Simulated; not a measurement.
# Zn2O6C2, PBEsol: a self-consistent calculation at fixed positions

Program: an electronic-structure code (development build), plane waves with its own PAW datasets. The cell is a crystal's, with a point defect. It was generated, and needn't be a real material.

## Input

Lengths are in Å, energies in eV and positions fractional. Keys for the starting density, mixing and convergence are left out.

```yaml
crystal:
  lattice:
    - [4.718, -0.025212, 0.035396]
    - [-2.380835, 4.222875, -0.007361]
    - [-2.328177, 1.428878, 5.153089]
  atoms:
    - { symbol: Zn, position: [0.983566, 0.983212, 0.969267] }
    - { symbol: Zn, position: [0.483658, 0.508894, 0.496467] }
    - { symbol: O, position: [0.288908, 0.765487, 0.754743] }
    - { symbol: C, position: [0.711945, 0.241386, 0.284328] }
    - { symbol: O, position: [0.530092, 0.733866, 0.780432] }
    - { symbol: O, position: [0.256171, 0.032058, 0.770948] }
    - { symbol: O, position: [0.949214, 0.466427, 0.748974] }
    - { symbol: O, position: [0.520174, 0.31645, 0.265604] }
    - { symbol: C, position: [0.739992, 0.97029, 0.259058] }
    - { symbol: O, position: [0.0508, 0.523179, 0.247816] }
kpoints:
  mp_grid: { grid: [5, 5, 4], shift: [0.0, 0.0, 0.0] }
magnetization:
  spin_polarized: false
scf:
  occupations: { method: fermi_dirac }
hamiltonian:
  pseudopotentials: { kind: paw }
  xc: pbesol
basis:
  ecutwfc: 420
```

## Result

- Free energy: -10400.9999 eV per cell, -1040.1000 eV per atom (its zero depends on the PAW datasets)
- Energy extrapolated to zero smearing: -10400.9387 eV per cell
- Valence electrons: 68
- k-points at the start of the run: 51
- Spin: not polarised

Electrons near each atom are the smooth valence density's integral over a sphere (radii in Å: Zn 1.40, O 0.95, C 1.06). The spheres may overlap, only waves up to 11 Å⁻¹ are summed, and the values aren't ionic charges.

| Atom | Electrons |
|---|---|
| Zn 1 | 11.46 |
| Zn 2 | 11.56 |
| O 3 | 6.42 |
| C 4 | 5.85 |
| O 5 | 6.28 |
| O 6 | 5.69 |
| O 7 | 5.52 |
| O 8 | 6.27 |
| C 9 | 3.74 |
| O 10 | 5.66 |

Long-wave Fourier components of the smooth valence density, as the integral over the cell of the density times exp(-iG·r), in electrons:

| h k l | d, Å | Re | Im |
|---|---|---|---|
| 0 0 1 | 5.167 | 0.33 | 5.57 |
| 0 1 0 | 4.058 | -4.19 | 3.20 |
| 1 -1 -1 | 3.984 | 1.86 | -0.74 |
| 1 0 0 | 3.976 | -2.32 | -2.33 |
| 0 1 1 | 3.707 | 5.65 | 8.05 |
| 1 -1 0 | 3.664 | 5.60 | -0.13 |
| 1 0 -1 | 3.599 | 7.02 | -1.04 |
| 0 1 -1 | 2.844 | 27.6 | -3.58 |
| 1 0 1 | 2.837 | 24.6 | 2.02 |
| 1 -1 -2 | 2.812 | 25.7 | -0.46 |
| 0 0 2 | 2.583 | -11.1 | 7.43 |
| 0 1 2 | 2.502 | 2.71 | 3.26 |
| 1 -1 1 | 2.493 | -1.14 | -0.81 |
| 1 0 -2 | 2.454 | 1.34 | 2.72 |

This state isn't known to be the ground state.
